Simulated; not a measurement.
# HCl6, a composed functional: a self-consistent calculation at fixed positions

Program: an electronic-structure code (development build), plane waves with its own PAW datasets. The cell is a known structure type with other elements put in, at an estimated volume. It was generated, and needn't be a real material.

## Input

Lengths are in Å, energies in eV and positions fractional. Keys for the starting density, mixing and convergence are left out.

```yaml
crystal:
  lattice:
    - [2.987863, 5.175128, 0.0]
    - [-2.987863, 5.175128, 0.0]
    - [-2.987863, 1.72504, 5.457464]
  atoms:
    - { symbol: H, position: [0.0, 0.0, 0.0] }
    - { symbol: Cl, position: [0.375, 0.84, 0.24] }
    - { symbol: Cl, position: [0.785, 0.135, 0.24] }
    - { symbol: Cl, position: [0.08, 0.545, 0.24] }
    - { symbol: Cl, position: [0.625, 0.16, 0.76] }
    - { symbol: Cl, position: [0.215, 0.865, 0.76] }
    - { symbol: Cl, position: [0.92, 0.455, 0.76] }
kpoints:
  mp_grid: { grid: [4, 4, 4], shift: [0.0, 0.0, 0.0] }
magnetization:
  spin_polarized: false
scf:
  occupations: { method: gaussian, width: 0.1088 }
  lower_state_search: "off"
hamiltonian:
  pseudopotentials: { kind: paw }
  xc: { exchange: r2scan, correlation: pbesol }
basis:
  ecutwfc: 500
```

## Result

- Free energy: -6528.1041 eV per cell, -932.5863 eV per atom (its zero depends on the PAW datasets)
- Energy extrapolated to zero smearing: -6528.0428 eV per cell
- Valence electrons: 43
- k-points at the start of the run: 14
- Spin: not polarised

Electrons near each atom are the smooth valence density's integral over a sphere (radii in Å: H 0.66, Cl 1.28). The spheres may overlap, only waves up to 11 Å⁻¹ are summed, and the values aren't ionic charges.

| Atom | Electrons |
|---|---|
| H 1 | 0.34 |
| Cl 2 | 5.89 |
| Cl 3 | 5.89 |
| Cl 4 | 5.89 |
| Cl 5 | 5.89 |
| Cl 6 | 5.89 |
| Cl 7 | 5.89 |

Long-wave Fourier components of the smooth valence density, as its integral over the cell times exp(-iG·r), in electrons:

| h k l | d, Å | Re | Im |
|---|---|---|---|
| 0 0 1 | 5.457 | 2.85 | 0.00 |
| 0 1 1 | 4.934 | 4.81 | 0.00 |
| 1 1 0 | 4.934 | 4.81 | 0.00 |
| 1 0 0 | 4.934 | 4.81 | 0.00 |
| 0 1 0 | 4.374 | 2.98 | 0.00 |
| 1 0 -1 | 4.374 | 2.98 | 0.00 |
| 1 1 1 | 4.374 | 2.98 | 0.00 |
| 1 1 -1 | 3.210 | -0.90 | 0.00 |
| 0 1 2 | 3.210 | -0.90 | 0.00 |
| 1 0 1 | 3.210 | -0.90 | 0.00 |
| 1 2 1 | 2.988 | -9.02 | 0.00 |
| 1 -1 -1 | 2.988 | -9.02 | 0.00 |
| 2 1 0 | 2.988 | -9.02 | 0.00 |
| 0 1 -1 | 2.767 | -1.77 | 0.00 |

This state isn't known to be the ground state.
